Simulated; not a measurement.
# B2Ru2Cs, LDA: a self-consistent calculation at fixed positions

Program: an electronic-structure code (development build), plane waves with its own PAW datasets. The cell is a known structure type with other elements put in, then strained and with its atoms displaced. It was generated, and needn't be a real material.

## Input

Lengths are in Å, energies in eV and positions fractional. Keys for the starting density, mixing and convergence are left out.

```yaml
crystal:
  lattice:
    - [-0.024683, 4.286855, -0.032172]
    - [4.311219, -0.024683, 0.008406]
    - [2.133568, 2.168209, -4.916054]
  atoms:
    - { symbol: B, position: [0.391033, 0.380535, 0.248876] }
    - { symbol: B, position: [0.667377, 0.633524, 0.749188] }
    - { symbol: Ru, position: [0.766091, 0.287583, 0.440371] }
    - { symbol: Ru, position: [0.315276, 0.728995, 0.50418] }
    - { symbol: Cs, position: [0.024512, 0.045348, 0.981877] }
kpoints:
  mp_grid: { grid: [5, 5, 4], shift: [0.5, 0.0, 0.0] }
magnetization:
  spin_polarized: false
scf:
  occupations: { method: fermi_dirac }
  lower_state_search: "off"
hamiltonian:
  pseudopotentials: { kind: paw }
  xc: lda
basis:
  ecutwfc: 420
```

## Result

- Free energy: -17314.6080 eV per cell, -3462.9216 eV per atom (its zero depends on the PAW datasets)
- Energy extrapolated to zero smearing: -17314.5127 eV per cell
- Valence electrons: 47
- k-points at the start of the run: 51
- Spin: not polarised

Electrons near each atom are the smooth valence density's integral over a sphere (radii in Å: B 1.15, Ru 1.40, Cs 1.40). The spheres may overlap, only waves up to 11 Å⁻¹ are summed, and the values aren't ionic charges.

| Atom | Electrons |
|---|---|
| B 1 | 2.42 |
| B 2 | 2.27 |
| Ru 3 | 14.94 |
| Ru 4 | 14.92 |
| Cs 5 | 6.76 |

Long-wave Fourier components of the smooth valence density, as its integral over the cell times exp(-iG·r), in electrons:

| h k l | d, Å | Re | Im |
|---|---|---|---|
| 0 0 1 | 4.904 | -19.5 | -3.79 |
| 0 1 0 | 3.952 | -2.51 | -0.96 |
| 1 0 1 | 3.949 | 10.0 | -0.34 |
| 0 1 1 | 3.941 | 1.50 | -0.70 |
| 1 0 0 | 3.906 | -1.35 | 0.64 |
| 1 -1 0 | 3.057 | -12.4 | 3.77 |
| 1 1 1 | 3.022 | -13.6 | 1.00 |
| 1 0 2 | 2.618 | -5.41 | -0.86 |
| 1 -1 1 | 2.610 | 16.4 | 0.04 |
| 0 1 -1 | 2.610 | 9.45 | -2.30 |
| 0 1 2 | 2.600 | 6.85 | 0.90 |
| 1 1 2 | 2.582 | 17.4 | 0.16 |
| 1 0 -1 | 2.581 | 2.74 | -0.55 |
| 1 -1 -1 | 2.579 | 17.0 | -5.94 |

This state isn't known to be the ground state.
